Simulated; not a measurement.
# AsB2Os2, PBE: a self-consistent calculation at fixed positions

Program: an electronic-structure code (development build), plane waves with its own PAW datasets. The cell is a known structure type with other elements put in, then strained and with its atoms displaced. It was generated, and needn't be a real material.

## Input

Lengths are in Å, energies in eV and positions fractional. Keys for the starting density, mixing and convergence are left out.

```yaml
crystal:
  lattice:
    - [-0.011264, 3.599258, 0.026273]
    - [3.625837, -0.011264, 0.009856]
    - [1.79576, 1.763271, -4.131368]
  atoms:
    - { symbol: As, position: [0.014554, 0.012653, 0.983878] }
    - { symbol: B, position: [0.383932, 0.373067, 0.244225] }
    - { symbol: B, position: [0.618431, 0.630883, 0.757753] }
    - { symbol: Os, position: [0.72685, 0.246782, 0.511526] }
    - { symbol: Os, position: [0.230416, 0.749064, 0.503163] }
kpoints:
  mp_grid: { grid: [5, 5, 4], shift: [0.0, 0.0, 0.0] }
magnetization:
  spin_polarized: false
scf:
  occupations: { method: methfessel_paxton, width: 0.031 }
  lower_state_search: "off"
hamiltonian:
  pseudopotentials: { kind: paw }
  xc: pbe
basis:
  ecutwfc: 420
```

## Result

- Free energy: -27933.0104 eV per cell, -5586.6021 eV per atom (its zero depends on the PAW datasets)
- Energy extrapolated to zero smearing: -27933.0103 eV per cell
- Valence electrons: 53
- k-points at the start of the run: 51
- Spin: not polarised

Electrons near each atom are the smooth valence density's integral over a sphere (radii in Å: As 1.40, B 1.15, Os 1.40). The spheres may overlap, only waves up to 11 Å⁻¹ are summed, and the values aren't ionic charges.

| Atom | Electrons |
|---|---|
| As 1 | 14.20 |
| B 2 | 3.44 |
| B 3 | 3.53 |
| Os 4 | 15.85 |
| Os 5 | 15.83 |

Long-wave Fourier components of the smooth valence density, as its integral over the cell times exp(-iG·r), in electrons:

| h k l | d, Å | Re | Im |
|---|---|---|---|
| 0 0 1 | 4.149 | -11.5 | 2.29 |
| 0 1 0 | 3.329 | 8.49 | -0.81 |
| 1 0 0 | 3.320 | 7.91 | -0.96 |
| 0 1 1 | 3.316 | 8.53 | 0.26 |
| 1 0 1 | 3.284 | 8.00 | 0.11 |
| 1 -1 0 | 2.562 | -4.04 | -1.96 |
| 1 1 1 | 2.546 | -4.02 | -2.23 |
| 1 0 -1 | 2.209 | 9.20 | -1.42 |
| 0 1 -1 | 2.205 | 8.42 | -1.44 |
| 0 1 2 | 2.193 | 8.20 | 0.97 |
| 1 -1 -1 | 2.187 | 19.7 | 1.15 |
| 1 1 0 | 2.184 | 19.5 | 0.47 |
| 1 0 2 | 2.178 | 9.25 | 0.85 |
| 1 -1 1 | 2.174 | 19.4 | 1.59 |

This state isn't known to be the ground state.
